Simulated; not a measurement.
# TlBr, LDA: a self-consistent calculation at fixed positions

Program: an electronic-structure code (development build), plane waves with its own PAW datasets. The cell is a known structure type with other elements put in, at an estimated volume. It was generated, and needn't be a real material.

## Input

Lengths are in Å, energies in eV and positions fractional. Keys for the starting density, mixing and convergence are left out.

```yaml
crystal:
  lattice:
    - [3.888166, 0.0, 0.0]
    - [0.0, 3.888166, 0.0]
    - [0.0, 0.0, 3.888166]
  atoms:
    - { symbol: Tl, position: [0.0, 0.0, 0.0] }
    - { symbol: Br, position: [0.5, 0.5, 0.5] }
kpoints:
  mp_grid: { grid: [5, 5, 5], shift: [0.0, 0.0, 0.0] }
magnetization:
  spin_polarized: false
scf:
  occupations: { method: fermi_dirac }
  lower_state_search: "off"
hamiltonian:
  pseudopotentials: { kind: paw }
  xc: lda
basis:
  ecutwfc: 420
```

## Result

- Free energy: -13841.9189 eV per cell, -6920.9594 eV per atom (its zero depends on the PAW datasets)
- Energy extrapolated to zero smearing: -13841.9189 eV per cell
- Valence electrons: 20
- k-points at the start of the run: 10
- Spin: not polarised

Electrons near each atom are the smooth valence density's integral over a sphere (radii in Å: Tl 1.40, Br 1.40). The spheres may overlap, only waves up to 11 Å⁻¹ are summed, and the values aren't ionic charges.

| Atom | Electrons |
|---|---|
| Tl 1 | 11.14 |
| Br 2 | 6.02 |

Long-wave Fourier components of the smooth valence density, as its integral over the cell times exp(-iG·r), in electrons:

| h k l | d, Å | Re | Im |
|---|---|---|---|
| 0 0 1 | 3.888 | 4.46 | 0.00 |
| 0 1 0 | 3.888 | 4.46 | 0.00 |
| 1 0 0 | 3.888 | 4.46 | 0.00 |
| 0 1 1 | 2.749 | 8.65 | 0.00 |
| 0 1 -1 | 2.749 | 8.65 | 0.00 |
| 1 0 1 | 2.749 | 8.65 | 0.00 |
| 1 0 -1 | 2.749 | 8.65 | 0.00 |
| 1 1 0 | 2.749 | 8.65 | 0.00 |
| 1 -1 0 | 2.749 | 8.65 | 0.00 |
| 1 1 1 | 2.245 | 3.46 | 0.00 |
| 1 1 -1 | 2.245 | 3.46 | 0.00 |
| 1 -1 1 | 2.245 | 3.46 | 0.00 |
| 1 -1 -1 | 2.245 | 3.46 | 0.00 |
| 0 0 2 | 1.944 | 4.24 | 0.00 |

This state isn't known to be the ground state.
